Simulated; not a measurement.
# Ga4S6, PBE: a self-consistent calculation at fixed positions

Program: an electronic-structure code (development build), plane waves with its own PAW datasets. The cell is a crystal's, with a point defect. It was generated, and needn't be a real material.

## Input

Lengths are in Å, energies in eV and positions fractional. Keys for the starting density, mixing and convergence are left out.

```yaml
crystal:
  lattice:
    - [-0.003222, 6.466625, -0.005073]
    - [5.617327, -3.23611, 0.005569]
    - [3.67135, 0.002935, -6.066866]
  atoms:
    - { symbol: Ga, position: [0.439344, 0.085195, 0.881346] }
    - { symbol: S, position: [0.630559, 0.077878, 0.374686] }
    - { symbol: Ga, position: [0.123332, 0.395476, 0.885492] }
    - { symbol: Ga, position: [0.274969, 0.403188, 0.380532] }
    - { symbol: S, position: [0.084519, 0.000993, 0.011606] }
    - { symbol: S, position: [0.905238, 0.985716, 0.516952] }
    - { symbol: S, position: [0.247978, 0.674446, 0.503306] }
    - { symbol: Ga, position: [0.426998, 0.668757, 0.000436] }
    - { symbol: S, position: [0.759937, 0.350263, 0.989589] }
    - { symbol: S, position: [0.591873, 0.354382, 0.482968] }
kpoints:
  mp_grid: { grid: [4, 4, 3], shift: [0.0, 0.5, 0.5] }
magnetization:
  spin_polarized: false
scf:
  occupations: { method: fermi_dirac }
  lower_state_search: "off"
hamiltonian:
  pseudopotentials: { kind: paw }
  xc: pbe
basis:
  ecutwfc: 420
```

## Result

- Free energy: -20543.4280 eV per cell, -2054.3428 eV per atom (its zero depends on the PAW datasets)
- Energy extrapolated to zero smearing: -20543.3676 eV per cell
- Valence electrons: 88
- k-points at the start of the run: 24
- Spin: not polarised

Electrons near each atom are the smooth valence density's integral over a sphere (radii in Å: Ga 1.40, S 1.32). The spheres may overlap, only waves up to 11 Å⁻¹ are summed, and the values aren't ionic charges.

| Atom | Electrons |
|---|---|
| Ga 1 | 12.34 |
| S 2 | 5.24 |
| Ga 3 | 12.46 |
| Ga 4 | 12.37 |
| S 5 | 5.44 |
| S 6 | 5.23 |
| S 7 | 5.34 |
| Ga 8 | 12.13 |
| S 9 | 5.34 |
| S 10 | 5.31 |

Long-wave Fourier components of the smooth valence density, as its integral over the cell times exp(-iG·r), in electrons:

| h k l | d, Å | Re | Im |
|---|---|---|---|
| 0 0 1 | 6.069 | 12.3 | 4.26 |
| 1 -1 0 | 5.370 | -3.76 | 18.0 |
| 1 0 0 | 5.361 | -13.0 | -22.3 |
| 0 1 1 | 5.347 | 3.53 | 6.54 |
| 0 1 0 | 4.806 | -8.39 | -13.5 |
| 1 0 1 | 4.760 | -2.01 | -4.37 |
| 1 -1 -1 | 4.758 | -12.7 | 10.1 |
| 1 -1 1 | 3.547 | -4.03 | -5.43 |
| 1 0 -1 | 3.541 | -6.24 | -7.00 |
| 0 1 2 | 3.514 | 14.3 | -1.36 |
| 1 -2 -1 | 3.241 | 0.30 | -28.3 |
| 1 1 1 | 3.238 | 0.42 | -28.3 |
| 2 -1 0 | 3.233 | 25.9 | 0.37 |
| 0 1 -1 | 3.073 | -1.16 | -2.08 |

This state isn't known to be the ground state.
